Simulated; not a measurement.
# B4Ir6Er2F2Br2H8, a composed functional: a self-consistent calculation at fixed positions

Program: an electronic-structure code (development build), plane waves with its own PAW datasets. The cell is a stack of two films. It was generated, and needn't be a real material.

## Input

Lengths are in Å, energies in eV and positions fractional. Keys for the starting density, mixing and convergence are left out.

```yaml
crystal:
  lattice:
    - [3.609507, 0.0131, -0.022865]
    - [0.007747, -5.800823, -0.0268]
    - [-0.095997, 0.072009, 15.630301]
  atoms:
    - { symbol: B, position: [0.964757, 0.79522, 0.127406] }
    - { symbol: B, position: [0.997279, 0.313765, 0.379194] }
    - { symbol: B, position: [0.974073, 0.298369, 0.210307] }
    - { symbol: B, position: [0.01067, 0.789031, 0.458893] }
    - { symbol: Ir, position: [0.449505, 0.059467, 0.170534] }
    - { symbol: Ir, position: [0.50283, 0.540371, 0.416662] }
    - { symbol: Ir, position: [0.437302, 0.795278, 0.044538] }
    - { symbol: Ir, position: [0.458556, 0.302255, 0.286556] }
    - { symbol: Ir, position: [0.473195, 0.534615, 0.164502] }
    - { symbol: Ir, position: [0.498168, 0.033575, 0.421124] }
    - { symbol: Er, position: [0.943366, 0.290871, 0.044263] }
    - { symbol: Er, position: [0.978235, 0.787471, 0.297569] }
    - { symbol: F, position: [0.473601, 0.077639, 0.64326] }
    - { symbol: F, position: [0.517804, 0.574049, 0.875761] }
    - { symbol: Br, position: [0.961417, 0.5862, 0.642621] }
    - { symbol: Br, position: [0.004714, 0.095373, 0.870014] }
    - { symbol: H, position: [0.636767, 0.230989, 0.639888] }
    - { symbol: H, position: [0.64723, 0.586516, 0.801959] }
    - { symbol: H, position: [0.634644, 0.938677, 0.645557] }
    - { symbol: H, position: [0.649807, 0.587513, 0.942146] }
    - { symbol: H, position: [0.353645, 0.450164, 0.87239] }
    - { symbol: H, position: [0.322813, 0.093699, 0.581902] }
    - { symbol: H, position: [0.324465, 0.735798, 0.877793] }
    - { symbol: H, position: [0.363163, 0.088492, 0.71393] }
kpoints:
  mp_grid: { grid: [5, 3, 2], shift: [0.5, 0.0, 0.0] }
magnetization:
  spin_polarized: false
scf:
  occupations: { method: fermi_dirac, width: 0.0188 }
  lower_state_search: "off"
hamiltonian:
  pseudopotentials: { kind: paw }
  xc: { exchange: b88, correlation: pbe }
basis:
  ecutwfc: 420
```

## Result

- Free energy: -104026.4829 eV per cell, -4334.4368 eV per atom (its zero depends on the PAW datasets)
- Energy extrapolated to zero smearing: -104026.4395 eV per cell
- Valence electrons: 194
- k-points at the start of the run: 16
- Spin: not polarised

Electrons near each atom are the smooth valence density's integral over a sphere (radii in Å: B 1.15, Ir 1.40, Er 1.40, F 0.96, Br 1.40, H 0.66). The spheres may overlap, only waves up to 11 Å⁻¹ are summed, and the values aren't ionic charges.

| Atom | Electrons |
|---|---|
| B 1 | 2.78 |
| B 2 | 2.68 |
| B 3 | 2.99 |
| B 4 | 2.46 |
| Ir 5 | 16.42 |
| Ir 6 | 16.06 |
| Ir 7 | 16.17 |
| Ir 8 | 16.86 |
| Ir 9 | 16.40 |
| Ir 10 | 15.87 |
| Er 11 | 20.08 |
| Er 12 | 20.13 |
| F 13 | 7.01 |
| F 14 | 7.00 |
| Br 15 | 5.95 |
| Br 16 | 6.02 |
| H 17 | 0.74 |
| H 18 | 0.57 |
| H 19 | 0.90 |
| H 20 | 0.73 |
| H 21 | 1.11 |
| H 22 | 0.72 |
| H 23 | 0.61 |
| H 24 | 0.65 |

Long-wave Fourier components of the smooth valence density, as its integral over the cell times exp(-iG·r), in electrons:

| h k l | d, Å | Re | Im |
|---|---|---|---|
| 0 0 1 | 15.629 | 13.2 | -74.0 |
| 0 0 2 | 7.814 | -3.72 | -0.55 |
| 0 1 0 | 5.801 | -2.22 | -1.33 |
| 0 1 -1 | 5.455 | -6.42 | -7.83 |
| 0 1 1 | 5.422 | -5.17 | -4.06 |
| 0 0 3 | 5.210 | 15.2 | -18.0 |
| 0 1 -2 | 4.678 | 8.89 | 3.10 |
| 0 1 2 | 4.637 | -9.22 | -6.25 |
| 0 0 4 | 3.907 | -18.7 | -0.61 |
| 0 1 -3 | 3.894 | 4.08 | 1.26 |
| 0 1 3 | 3.858 | 1.00 | 0.35 |
| 1 0 0 | 3.609 | -36.2 | -4.15 |
| 1 0 -1 | 3.526 | 14.5 | -16.3 |
| 1 0 1 | 3.507 | 4.60 | 14.8 |

This state isn't known to be the ground state.
